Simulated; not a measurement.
# O4ClBi2Dy, PBE: a self-consistent calculation at fixed positions

Program: an electronic-structure code (development build), plane waves with its own PAW datasets. The cell is a crystal's, with a point defect. It was generated, and needn't be a real material.

## Input

Lengths are in Å, energies in eV and positions fractional. Keys for the starting density, mixing and convergence are left out.

```yaml
crystal:
  lattice:
    - [3.848884, 0.016656, 0.088733]
    - [0.016656, 3.879142, 0.038243]
    - [0.204675, 0.088213, 8.754979]
  atoms:
    - { symbol: O, position: [0.506442, 0.008859, 0.834448] }
    - { symbol: O, position: [0.004878, 0.489776, 0.838659] }
    - { symbol: O, position: [0.494071, 0.011679, 0.158242] }
    - { symbol: O, position: [0.988375, 0.502836, 0.169566] }
    - { symbol: Cl, position: [0.000466, 0.001157, 0.505733] }
    - { symbol: Bi, position: [0.494587, 0.473593, 0.724478] }
    - { symbol: Bi, position: [0.505048, 0.500285, 0.277558] }
    - { symbol: Dy, position: [0.003085, 0.021552, 0.002329] }
kpoints:
  mp_grid: { grid: [5, 5, 2], shift: [0.5, 0.0, 0.5] }
magnetization:
  spin_polarized: false
scf:
  occupations: { method: fermi_dirac }
  lower_state_search: "off"
hamiltonian:
  pseudopotentials: { kind: paw }
  xc: pbe
basis:
  ecutwfc: 420
```

## Result

- Free energy: -38748.5268 eV per cell, -4843.5659 eV per atom (its zero depends on the PAW datasets)
- Energy extrapolated to zero smearing: -38748.1713 eV per cell
- Valence electrons: 81
- k-points at the start of the run: 25
- Spin: not polarised

Electrons near each atom are the smooth valence density's integral over a sphere (radii in Å: O 0.95, Cl 1.28, Bi 1.40, Dy 1.40). The spheres may overlap, only waves up to 11 Å⁻¹ are summed, and the values aren't ionic charges.

| Atom | Electrons |
|---|---|
| O 1 | 5.74 |
| O 2 | 5.73 |
| O 3 | 5.71 |
| O 4 | 5.75 |
| Cl 5 | 6.19 |
| Bi 6 | 12.92 |
| Bi 7 | 12.87 |
| Dy 8 | 17.91 |

Long-wave Fourier components of the smooth valence density, as its integral over the cell times exp(-iG·r), in electrons:

| h k l | d, Å | Re | Im |
|---|---|---|---|
| 0 0 1 | 8.747 | 19.6 | -0.01 |
| 0 0 2 | 4.373 | -9.24 | -0.52 |
| 0 1 0 | 3.878 | -0.03 | -4.50 |
| 1 0 0 | 3.846 | 0.00 | -0.09 |
| 1 0 1 | 3.582 | 13.4 | -0.48 |
| 0 1 1 | 3.572 | 14.7 | -1.80 |
| 0 1 -1 | 3.520 | 11.2 | -2.42 |
| 1 0 -1 | 3.462 | 11.9 | 0.17 |
| 1 0 2 | 2.957 | 30.1 | -0.74 |
| 0 1 2 | 2.930 | 30.2 | -1.42 |
| 0 0 3 | 2.916 | -1.29 | -0.24 |
| 0 1 -2 | 2.874 | 30.0 | 0.97 |
| 1 0 -2 | 2.824 | 28.8 | 0.00 |
| 1 1 0 | 2.742 | 11.8 | -0.52 |

This state isn't known to be the ground state.
